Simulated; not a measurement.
# ZrCo3Ni2, HSE06: a self-consistent calculation at fixed positions

Program: an electronic-structure code (development build), plane waves with its own PAW datasets. The cell is a known structure type with other elements put in, then strained and with its atoms displaced. It was generated, and needn't be a real material.

## Input

Lengths are in Å, energies in eV and positions fractional. Keys for the starting density, mixing and convergence are left out.

```yaml
crystal:
  lattice:
    - [2.414042, 4.313093, -0.017351]
    - [-2.489643, 4.356741, 0.032065]
    - [-0.030922, 0.005316, 3.137516]
  atoms:
    - { symbol: Zr, position: [0.960872, 0.010828, 0.008594] }
    - { symbol: Co, position: [0.478115, 0.536537, 0.490405] }
    - { symbol: Co, position: [0.506386, 0.005714, 0.491979] }
    - { symbol: Co, position: [0.992665, 0.499971, 0.506079] }
    - { symbol: Ni, position: [0.345172, 0.311303, 0.997175] }
    - { symbol: Ni, position: [0.666978, 0.681998, 0.993585] }
kpoints:
  mp_grid: { grid: [3, 3, 4], shift: [0, 0, 0] }
magnetization:
  spin_polarized: false
scf:
  occupations: { method: gaussian, width: 0.0151 }
hamiltonian:
  pseudopotentials: { kind: paw }
  xc: hse06
basis:
  ecutwfc: 420
```

## Result

The hybrid ran on the mesh above. Its free energy and density were then corrected to a 4×4×6 mesh, by adding the change that a PBE run showed between the two meshes.

- Free energy: -31228.0427 eV per cell, -5204.6738 eV per atom (its zero depends on the PAW datasets)
- Valence electrons: 99
- k-points at the start of the run: 19
- Spin: not polarised

Electrons near each atom are the smooth valence density's integral over a sphere (radii in Å: Zr 1.40, Co 1.39, Ni 1.38). The spheres may overlap, only waves up to 11 Å⁻¹ are summed, and the values aren't ionic charges.

| Atom | Electrons |
|---|---|
| Zr 1 | 9.99 |
| Co 2 | 17.59 |
| Co 3 | 18.16 |
| Co 4 | 17.83 |
| Ni 5 | 19.12 |
| Ni 6 | 19.29 |

Long-wave Fourier components of the smooth valence density, as its integral over the cell times exp(-iG·r), in electrons:

| h k l | d, Å | Re | Im |
|---|---|---|---|
| 1 1 0 | 4.334 | -24.3 | 0.89 |
| 0 1 0 | 4.300 | -18.4 | 1.98 |
| 1 0 0 | 4.236 | -23.0 | 1.89 |
| 0 0 1 | 3.137 | -4.78 | -0.47 |
| 0 1 1 | 2.558 | 5.92 | -3.65 |
| 1 1 1 | 2.545 | 2.18 | 0.59 |
| 1 0 -1 | 2.540 | 2.92 | 1.14 |
| 1 1 -1 | 2.538 | 1.62 | 3.02 |
| 0 1 -1 | 2.512 | 6.02 | -1.84 |
| 1 2 0 | 2.509 | 18.0 | 6.05 |
| 1 0 1 | 2.502 | 2.26 | 3.26 |
| 2 1 0 | 2.470 | 17.2 | -2.38 |
| 1 -1 0 | 2.451 | 16.3 | 3.51 |
| 2 2 0 | 2.167 | 25.9 | -0.96 |

This state isn't known to be the ground state.
